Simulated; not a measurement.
# CO3, a composed functional: a self-consistent calculation at fixed positions

Program: an electronic-structure code (development build), plane waves with its own PAW datasets. The system is an isolated atom, molecule or cluster in a periodic box.

## Input

Lengths are in Å, energies in eV and positions fractional. Keys for the starting density, mixing and convergence are left out.

```yaml
crystal:
  lattice:
    - [9.932716, 0.0, 0.0]
    - [0.0, 9.185217, 0.0]
    - [0.0, 0.0, 10.440725]
  atoms:
    - { symbol: C, position: [0.520585677, 0.497237456, 0.502356201], spin: 0.5 }
    - { symbol: O, position: [0.587178653, 0.550761826, 0.405518973], spin: 0.5 }
    - { symbol: O, position: [0.396329661, 0.520466777, 0.513695876], spin: 0.5 }
    - { symbol: O, position: [0.603670339, 0.449238174, 0.594481027], spin: 0.5 }
kpoints:
  mp_grid: { grid: [1, 1, 1], shift: [0.0, 0.0, 0.0] }
magnetization:
  spin_polarized: true
scf:
  occupations: { method: cold, width: 0.1035 }
hamiltonian:
  pseudopotentials: { kind: paw }
  xc: { exchange: rpbe, correlation: lda }
basis:
  ecutwfc: 420
```

## Result

- Free energy: -1983.2598 eV per cell, -495.8150 eV per atom (its zero depends on the PAW datasets)
- Energy extrapolated to zero smearing: -1983.2598 eV per cell
- Valence electrons: 22
- k-points at the start of the run: 1
- Spin: collinear
- Total spin moment of the cell: about 0.0 μB

Electrons near each atom are the smooth valence density's integral over a sphere (radii in Å: C 1.06, O 0.95). The spheres may overlap, only waves up to 11 Å⁻¹ are summed, and the values aren't ionic charges. The spin moments are the program's own, from other spheres that don't overlap.

| Atom | Electrons | Spin moment, μB |
|---|---|---|
| C 1 | 5.77 | 0.00 |
| O 2 | 5.67 | -0.08 |
| O 3 | 5.76 | -0.26 |
| O 4 | 5.60 | 0.36 |

Long-wave Fourier components of the smooth valence density, as its integral over the cell times exp(-iG·r), in electrons:

| h k l | d, Å | Re | Im |
|---|---|---|---|
| 0 0 1 | 10.441 | -19.2 | 0.55 |
| 1 0 0 | 9.933 | -17.8 | 3.52 |
| 0 1 0 | 9.185 | -20.4 | 0.72 |
| 1 0 1 | 7.196 | 15.6 | -2.53 |
| 1 0 -1 | 7.196 | 15.6 | -2.06 |
| 0 1 1 | 6.896 | 19.8 | -1.21 |
| 0 1 -1 | 6.896 | 15.9 | -0.17 |
| 1 1 0 | 6.744 | 17.2 | -3.72 |
| 1 -1 0 | 6.744 | 15.9 | -2.41 |
| 1 1 1 | 5.665 | -16.6 | 3.94 |
| 1 1 -1 | 5.665 | -13.5 | 1.19 |
| 1 -1 1 | 5.665 | -12.4 | 0.43 |
| 1 -1 -1 | 5.665 | -15.4 | 2.26 |
| 0 0 2 | 5.220 | 12.3 | -1.00 |

This state isn't known to be the ground state.
